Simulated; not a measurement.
# Si4Os3Ru, a composed functional: a self-consistent calculation at fixed positions

Program: an electronic-structure code (development build), plane waves with its own PAW datasets. The cell is a crystal's, with a point defect. It was generated, and needn't be a real material.

## Input

Lengths are in Å, energies in eV and positions fractional. Keys for the starting density, mixing and convergence are left out.

```yaml
crystal:
  lattice:
    - [4.551414, -0.024462, 0.014499]
    - [-0.024462, 4.817687, 0.038704]
    - [0.014499, 0.038704, 4.593889]
  atoms:
    - { symbol: Si, position: [0.794236, 0.775949, 0.917721] }
    - { symbol: Si, position: [0.677832, 0.138819, 0.295131] }
    - { symbol: Si, position: [0.411034, 0.633651, 0.219903] }
    - { symbol: Si, position: [0.173409, 0.316675, 0.647911] }
    - { symbol: Os, position: [0.161629, 0.128484, 0.100446] }
    - { symbol: Os, position: [0.400387, 0.843168, 0.676038] }
    - { symbol: Os, position: [0.588819, 0.341133, 0.829545] }
    - { symbol: Ru, position: [0.889256, 0.638956, 0.31176] }
kpoints:
  mp_grid: { grid: [2, 2, 2], shift: [0, 0, 0] }
magnetization:
  spin_polarized: false
scf:
  occupations: { method: gaussian, width: 0.0543 }
hamiltonian:
  pseudopotentials: { kind: paw }
  xc:
    exchange: pbe
    correlation: pbe
    exx: { coeff: 0.178, omega: 0.288 }
basis:
  ecutwfc: 420
```

## Result

The hybrid ran on the mesh above. Its free energy and density were then corrected to a 4×4×4 mesh, by adding the change that a PBE run showed between the two meshes.

- Free energy: -42578.9476 eV per cell, -5322.3685 eV per atom (its zero depends on the PAW datasets)
- Valence electrons: 80
- k-points at the start of the run: 8
- Spin: not polarised

Electrons near each atom are the smooth valence density's integral over a sphere (radii in Å: Si 1.40, Os 1.40, Ru 1.40). The spheres may overlap, only waves up to 11 Å⁻¹ are summed, and the values aren't ionic charges.

| Atom | Electrons |
|---|---|
| Si 1 | 5.34 |
| Si 2 | 4.15 |
| Si 3 | 4.49 |
| Si 4 | 4.63 |
| Os 5 | 15.47 |
| Os 6 | 15.52 |
| Os 7 | 15.75 |
| Ru 8 | 16.04 |

Long-wave Fourier components of the smooth valence density, as its integral over the cell times exp(-iG·r), in electrons:

| h k l | d, Å | Re | Im |
|---|---|---|---|
| 0 1 0 | 4.817 | -0.10 | 0.89 |
| 0 0 1 | 4.593 | 6.11 | 1.40 |
| 1 0 0 | 4.551 | -5.52 | -2.02 |
| 0 1 1 | 3.352 | 6.75 | -12.3 |
| 1 -1 0 | 3.326 | 1.90 | -16.5 |
| 0 1 -1 | 3.297 | -0.44 | -16.3 |
| 1 1 0 | 3.291 | -4.26 | -12.2 |
| 1 0 1 | 3.244 | 3.36 | -25.5 |
| 1 0 -1 | 3.223 | -1.94 | 19.8 |
| 1 -1 -1 | 2.702 | 14.6 | 6.33 |
| 1 1 1 | 2.696 | 6.07 | 12.3 |
| 1 -1 1 | 2.685 | 6.24 | -13.4 |
| 1 1 -1 | 2.655 | 3.46 | -15.2 |
| 0 2 0 | 2.409 | -8.21 | -2.13 |

This state isn't known to be the ground state.
